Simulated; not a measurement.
# Eu2Cl2O4H4, PBE: a self-consistent calculation at fixed positions

Program: an electronic-structure code (development build), plane waves with its own PAW datasets. The cell comes from a database entry, at a slightly scaled volume.

## Input

Lengths are in Å, energies in eV and positions fractional. Keys for the starting density, mixing and convergence are left out.

```yaml
crystal:
  lattice:
    - [6.145264, 0.0, 0.0]
    - [0.0, 3.772725, 0.0]
    - [-2.522271, 0.0, 6.224059]
  atoms:
    - { symbol: Eu, position: [0.30639, 0.25, 0.12951] }
    - { symbol: Eu, position: [0.69361, 0.75, 0.87049] }
    - { symbol: Cl, position: [0.246, 0.75, 0.4378] }
    - { symbol: Cl, position: [0.754, 0.25, 0.5622] }
    - { symbol: O, position: [0.097, 0.75, 0.9173] }
    - { symbol: O, position: [0.903, 0.25, 0.0827] }
    - { symbol: O, position: [0.568, 0.75, 0.1625] }
    - { symbol: O, position: [0.432, 0.25, 0.8375] }
    - { symbol: H, position: [0.067042, 0.75, 0.765217] }
    - { symbol: H, position: [0.932958, 0.25, 0.234783] }
    - { symbol: H, position: [0.684051, 0.75, 0.307563] }
    - { symbol: H, position: [0.315949, 0.25, 0.692437] }
kpoints:
  mp_grid: { grid: [3, 5, 3], shift: [0.5, 0.5, 0.5] }
magnetization:
  spin_polarized: false
scf:
  occupations: { method: fermi_dirac }
  lower_state_search: "off"
hamiltonian:
  pseudopotentials: { kind: paw }
  xc: pbe
basis:
  ecutwfc: 420
```

## Result

- Free energy: -22025.1273 eV per cell, -1835.4273 eV per atom (its zero depends on the PAW datasets)
- Energy extrapolated to zero smearing: -22024.3762 eV per cell
- Valence electrons: 76
- k-points at the start of the run: 15
- Spin: not polarised

Electrons near each atom are the smooth valence density's integral over a sphere (radii in Å: Eu 1.40, Cl 1.28, O 0.95, H 0.66). The spheres may overlap, only waves up to 11 Å⁻¹ are summed, and the values aren't ionic charges.

| Atom | Electrons |
|---|---|
| Eu 1 | 14.68 |
| Eu 2 | 14.68 |
| Cl 3 | 6.25 |
| Cl 4 | 6.25 |
| O 5 | 5.87 |
| O 6 | 5.87 |
| O 7 | 5.87 |
| O 8 | 5.87 |
| H 9 | 1.05 |
| H 10 | 1.05 |
| H 11 | 1.05 |
| H 12 | 1.05 |

Long-wave Fourier components of the smooth valence density, as its integral over the cell times exp(-iG·r), in electrons:

| h k l | d, Å | Re | Im |
|---|---|---|---|
| 0 0 1 | 6.224 | 24.0 | 0.00 |
| 1 0 0 | 5.695 | -9.59 | 0.00 |
| 1 0 -1 | 5.311 | 10.1 | 0.00 |
| 1 0 1 | 3.584 | -13.3 | 0.00 |
| 1 0 -2 | 3.302 | 13.9 | 0.00 |
| 0 1 1 | 3.226 | -8.49 | 0.00 |
| 0 1 -1 | 3.226 | 8.49 | 0.00 |
| 1 1 0 | 3.145 | -10.2 | 0.00 |
| 1 -1 0 | 3.145 | 10.2 | 0.00 |
| 0 0 2 | 3.112 | 2.84 | 0.00 |
| 1 1 -1 | 3.076 | -9.16 | 0.00 |
| 1 -1 -1 | 3.076 | 9.16 | 0.00 |
| 2 0 -1 | 3.061 | -4.75 | 0.00 |
| 2 0 0 | 2.848 | -11.6 | 0.00 |

This state isn't known to be the ground state.
